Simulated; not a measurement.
# Fe4Mn, r2SCAN: a self-consistent calculation at fixed positions

Program: an electronic-structure code (development build), plane waves with its own PAW datasets. The cell is a known structure type with other elements put in, at an estimated volume. It was generated, and needn't be a real material.

## Input

Lengths are in Å, energies in eV and positions fractional. Keys for the starting density, mixing and convergence are left out.

```yaml
crystal:
  lattice:
    - [0.0, 3.779701, 0.0]
    - [3.779701, 0.0, 0.0]
    - [1.889851, 1.889851, -4.480106]
  atoms:
    - { symbol: Fe, position: [0.75, 0.25, 0.5] }
    - { symbol: Fe, position: [0.25, 0.75, 0.5] }
    - { symbol: Fe, position: [0.377, 0.377, 0.246] }
    - { symbol: Fe, position: [0.623, 0.623, 0.754] }
    - { symbol: Mn, position: [0.0, 0.0, 0.0] }
kpoints:
  mp_grid: { grid: [5, 5, 4], shift: [0.0, 0.0, 0.0] }
magnetization:
  spin_polarized: false
scf:
  occupations: { method: fermi_dirac }
  lower_state_search: "off"
hamiltonian:
  pseudopotentials: { kind: paw }
  xc: r2scan
basis:
  ecutwfc: 500
```

## Result

- Free energy: -21840.2404 eV per cell, -4368.0481 eV per atom (its zero depends on the PAW datasets)
- Energy extrapolated to zero smearing: -21840.0390 eV per cell
- Valence electrons: 79
- k-points at the start of the run: 33
- Spin: not polarised

Electrons near each atom are the smooth valence density's integral over a sphere (radii in Å: Fe 1.40, Mn 1.40). The spheres may overlap, only waves up to 11 Å⁻¹ are summed, and the values aren't ionic charges.

| Atom | Electrons |
|---|---|
| Fe 1 | 16.30 |
| Fe 2 | 16.30 |
| Fe 3 | 16.39 |
| Fe 4 | 16.39 |
| Mn 5 | 14.05 |

Long-wave Fourier components of the smooth valence density, as its integral over the cell times exp(-iG·r), in electrons:

| h k l | d, Å | Re | Im |
|---|---|---|---|
| 0 0 1 | 4.480 | -14.0 | 0.00 |
| 0 1 0 | 3.482 | -6.42 | 0.00 |
| 0 1 1 | 3.482 | -6.42 | 0.00 |
| 1 0 0 | 3.482 | -6.42 | 0.00 |
| 1 0 1 | 3.482 | -6.42 | 0.00 |
| 1 1 1 | 2.673 | 9.55 | 0.00 |
| 1 -1 0 | 2.673 | 9.55 | 0.00 |
| 0 1 2 | 2.343 | 21.8 | 0.00 |
| 0 1 -1 | 2.343 | 21.8 | 0.00 |
| 1 0 2 | 2.343 | 21.8 | 0.00 |
| 1 0 -1 | 2.343 | 21.8 | 0.00 |
| 1 1 0 | 2.295 | 27.8 | 0.00 |
| 1 -1 1 | 2.295 | 27.8 | 0.00 |
| 1 -1 -1 | 2.295 | 27.8 | 0.00 |

This state isn't known to be the ground state.
